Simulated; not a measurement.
# Si3Pt6Nd3, PBE: a self-consistent calculation at fixed positions

Program: an electronic-structure code (development build), plane waves with its own PAW datasets. The cell is a known structure type with other elements put in, then strained and with its atoms displaced. It was generated, and needn't be a real material.

## Input

Lengths are in Å, energies in eV and positions fractional. Keys for the starting density, mixing and convergence are left out.

```yaml
crystal:
  lattice:
    - [2.800958, 4.854608, 0.00974]
    - [-2.831212, 4.872076, 0.043194]
    - [-0.048599, 0.044397, 8.139766]
  atoms:
    - { symbol: Si, position: [0.536307, 0.460509, 0.515847] }
    - { symbol: Si, position: [0.515542, 0.011732, 0.828943] }
    - { symbol: Si, position: [0.013052, 0.516129, 0.195238] }
    - { symbol: Pt, position: [0.147741, 0.138097, 0.01338] }
    - { symbol: Pt, position: [0.872097, 0.270416, 0.332072] }
    - { symbol: Pt, position: [0.713076, 0.098894, 0.65498] }
    - { symbol: Pt, position: [0.919196, 0.827972, 0.000938] }
    - { symbol: Pt, position: [0.159007, 0.748609, 0.357537] }
    - { symbol: Pt, position: [0.294998, 0.825753, 0.664317] }
    - { symbol: Nd, position: [0.482273, 0.486741, 0.000387] }
    - { symbol: Nd, position: [0.495896, 0.979341, 0.337264] }
    - { symbol: Nd, position: [0.030362, 0.510263, 0.673383] }
kpoints:
  mp_grid: { grid: [4, 4, 3], shift: [0.5, 0.0, 0.5] }
magnetization:
  spin_polarized: false
scf:
  occupations: { method: fermi_dirac }
  lower_state_search: "off"
hamiltonian:
  pseudopotentials: { kind: paw }
  xc: pbe
basis:
  ecutwfc: 420
```

## Result

- Free energy: -99042.3895 eV per cell, -8253.5325 eV per atom (its zero depends on the PAW datasets)
- Energy extrapolated to zero smearing: -99041.4859 eV per cell
- Valence electrons: 162
- k-points at the start of the run: 24
- Spin: not polarised

Electrons near each atom are the smooth valence density's integral over a sphere (radii in Å: Si 1.40, Pt 1.40, Nd 1.40). The spheres may overlap, only waves up to 11 Å⁻¹ are summed, and the values aren't ionic charges.

| Atom | Electrons |
|---|---|
| Si 1 | 4.98 |
| Si 2 | 4.76 |
| Si 3 | 4.51 |
| Pt 4 | 17.14 |
| Pt 5 | 17.38 |
| Pt 6 | 17.61 |
| Pt 7 | 17.26 |
| Pt 8 | 17.34 |
| Pt 9 | 17.28 |
| Nd 10 | 11.59 |
| Nd 11 | 11.62 |
| Nd 12 | 11.62 |

Long-wave Fourier components of the smooth valence density, as its integral over the cell times exp(-iG·r), in electrons:

| h k l | d, Å | Re | Im |
|---|---|---|---|
| 0 0 1 | 8.139 | -3.70 | -0.41 |
| 0 1 0 | 4.887 | 20.5 | 6.98 |
| 1 1 0 | 4.863 | 21.9 | 4.36 |
| 1 0 0 | 4.861 | 19.6 | -8.97 |
| 0 1 1 | 4.219 | -5.45 | 0.25 |
| 1 1 1 | 4.195 | -19.1 | -2.74 |
| 1 0 -1 | 4.182 | 8.04 | 5.84 |
| 1 0 1 | 4.164 | 7.87 | -12.3 |
| 0 1 -1 | 4.161 | 4.46 | -6.47 |
| 1 1 -1 | 4.155 | 1.26 | 3.49 |
| 0 0 2 | 4.069 | 4.66 | -1.53 |
| 0 1 2 | 3.152 | 0.16 | -1.08 |
| 1 1 2 | 3.138 | 7.72 | 7.43 |
| 1 0 -2 | 3.128 | 4.19 | -7.61 |

This state isn't known to be the ground state.
